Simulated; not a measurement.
# Ba2BiDyO5, PBE: a self-consistent calculation at fixed positions

Program: an electronic-structure code (development build), plane waves with its own PAW datasets. The cell is a crystal's, with a point defect. It was generated, and needn't be a real material.

## Input

Lengths are in Å, energies in eV and positions fractional. Keys for the starting density, mixing and convergence are left out.

```yaml
crystal:
  lattice:
    - [0.001304, 4.332165, 4.319572]
    - [4.314244, 0.005131, 4.315745]
    - [4.327878, 4.341973, -0.008504]
  atoms:
    - { symbol: Ba, position: [0.250698, 0.265116, 0.220574] }
    - { symbol: Ba, position: [0.740051, 0.73954, 0.769874] }
    - { symbol: Bi, position: [0.025011, 0.996654, 0.979532] }
    - { symbol: Dy, position: [0.47876, 0.510947, 0.531778] }
    - { symbol: O, position: [0.744289, 0.272337, 0.237283] }
    - { symbol: O, position: [0.234659, 0.726406, 0.226796] }
    - { symbol: O, position: [0.266204, 0.746039, 0.783119] }
    - { symbol: O, position: [0.755283, 0.226941, 0.773243] }
    - { symbol: O, position: [0.744447, 0.743942, 0.27424] }
kpoints:
  mp_grid: { grid: [4, 4, 4], shift: [0.5, 0.0, 0.0] }
magnetization:
  spin_polarized: false
scf:
  occupations: { method: fermi_dirac }
  lower_state_search: "off"
hamiltonian:
  pseudopotentials: { kind: paw }
  xc: pbe
basis:
  ecutwfc: 420
```

## Result

- Free energy: -37740.6790 eV per cell, -4193.4088 eV per atom (its zero depends on the PAW datasets)
- Energy extrapolated to zero smearing: -37740.2701 eV per cell
- Valence electrons: 85
- k-points at the start of the run: 32
- Spin: not polarised

Electrons near each atom are the smooth valence density's integral over a sphere (radii in Å: Ba 1.40, Bi 1.40, Dy 1.40, O 0.95). The spheres may overlap, only waves up to 11 Å⁻¹ are summed, and the values aren't ionic charges.

| Atom | Electrons |
|---|---|
| Ba 1 | 7.35 |
| Ba 2 | 7.34 |
| Bi 3 | 13.29 |
| Dy 4 | 18.16 |
| O 5 | 5.58 |
| O 6 | 5.69 |
| O 7 | 5.80 |
| O 8 | 5.67 |
| O 9 | 5.61 |

Long-wave Fourier components of the smooth valence density, as its integral over the cell times exp(-iG·r), in electrons:

| h k l | d, Å | Re | Im |
|---|---|---|---|
| 0 0 1 | 5.007 | -0.41 | -0.94 |
| 1 1 1 | 4.994 | -1.19 | 7.73 |
| 1 0 0 | 4.992 | -5.69 | 1.73 |
| 0 1 0 | 4.986 | -7.17 | 6.87 |
| 1 0 1 | 4.335 | 20.1 | -3.99 |
| 1 1 0 | 4.322 | 30.6 | -0.17 |
| 0 1 1 | 4.320 | 19.3 | -0.51 |
| 1 1 2 | 3.065 | 14.4 | -3.42 |
| 0 1 -1 | 3.062 | 23.0 | -1.80 |
| 1 0 -1 | 3.060 | 22.2 | 1.00 |
| 2 1 1 | 3.059 | 23.3 | -4.27 |
| 1 -1 0 | 3.055 | 13.9 | 2.36 |
| 1 2 1 | 3.051 | 22.4 | 2.60 |
| 1 0 2 | 2.616 | -6.82 | -0.75 |

This state isn't known to be the ground state.
